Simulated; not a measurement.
# Tm2N2, PBE +U: a self-consistent calculation at fixed positions

Program: an electronic-structure code (development build), plane waves with its own PAW datasets. The cell is a known structure type with other elements put in, at an estimated volume. It was generated, and needn't be a real material.

## Input

Lengths are in Å, energies in eV and positions fractional. Keys for the starting density, mixing and convergence are left out.

```yaml
crystal:
  lattice:
    - [2.42726997, 2.42726997, 0.0]
    - [-2.42726997, 2.42726997, 0.0]
    - [0.0, 0.0, 4.85453994]
  symmetry: { detect: false, time_reversal: true }
  atoms:
    - { symbol: Tm, position: [0.0, 0.0, 0.0], spin: 2.0 }
    - { symbol: Tm, position: [0.5, 0.5, 0.5], spin: -2.0 }
    - { symbol: "N", position: [0.0, 0.0, 0.5] }
    - { symbol: "N", position: [0.5, 0.5, 0.0] }
kpoints:
  mp_grid: { grid: [5, 5, 4], shift: [0.5, 0.5, 0.5] }
magnetization:
  spin_polarized: true
scf:
  occupations: { method: fermi_dirac }
  lower_state_search: "off"
hamiltonian:
  pseudopotentials: { kind: paw }
  xc: pbe
  hubbard:
    projectors: all-electron-ortho-atomic
    sites: [{ l: f, u_eff: 4.01, site: 0 }, { l: f, u_eff: 4.01, site: 1 }]
basis:
  ecutwfc: 420
```

## Result

- Free energy: -26595.6749 eV per cell, -6648.9187 eV per atom (its zero depends on the PAW datasets)
- Energy extrapolated to zero smearing: -26595.6729 eV per cell
- Valence electrons: 56
- k-points at the start of the run: 50
- Spin: collinear
- Total spin moment of the cell: about 0.0 μB

Electrons near each atom are the smooth valence density's integral over a sphere (radii in Å: Tm 1.40, N 1.02). The spheres may overlap, only waves up to 11 Å⁻¹ are summed, and the values aren't ionic charges. The spin moments are the program's own, from other spheres that don't overlap.

| Atom | Electrons | Spin moment, μB |
|---|---|---|
| Tm 1 | 20.88 | 1.94 |
| Tm 2 | 20.88 | -1.94 |
| N 3 | 4.80 | 0.00 |
| N 4 | 4.80 | 0.00 |

Long-wave Fourier components of the smooth valence density, as its integral over the cell times exp(-iG·r), in electrons:

| h k l | d, Å | Re | Im |
|---|---|---|---|
| 0 1 1 | 2.803 | 23.4 | 0.00 |
| 0 1 -1 | 2.803 | 23.4 | 0.00 |
| 1 0 1 | 2.803 | 23.4 | 0.00 |
| 1 0 -1 | 2.803 | 23.4 | 0.00 |
| 0 0 2 | 2.427 | 32.7 | 0.00 |
| 1 1 0 | 2.427 | 32.7 | 0.00 |
| 1 -1 0 | 2.427 | 32.7 | 0.00 |
| 0 2 0 | 1.716 | 22.1 | 0.00 |
| 1 1 2 | 1.716 | 22.1 | 0.00 |
| 1 1 -2 | 1.716 | 22.1 | 0.00 |
| 1 -1 2 | 1.716 | 22.1 | 0.00 |
| 1 -1 -2 | 1.716 | 22.1 | 0.00 |
| 2 0 0 | 1.716 | 22.1 | 0.00 |
| 0 1 3 | 1.464 | 13.6 | 0.00 |

This state isn't known to be the ground state. An open f shell has many self-consistent states, and a run often ends in a higher one.
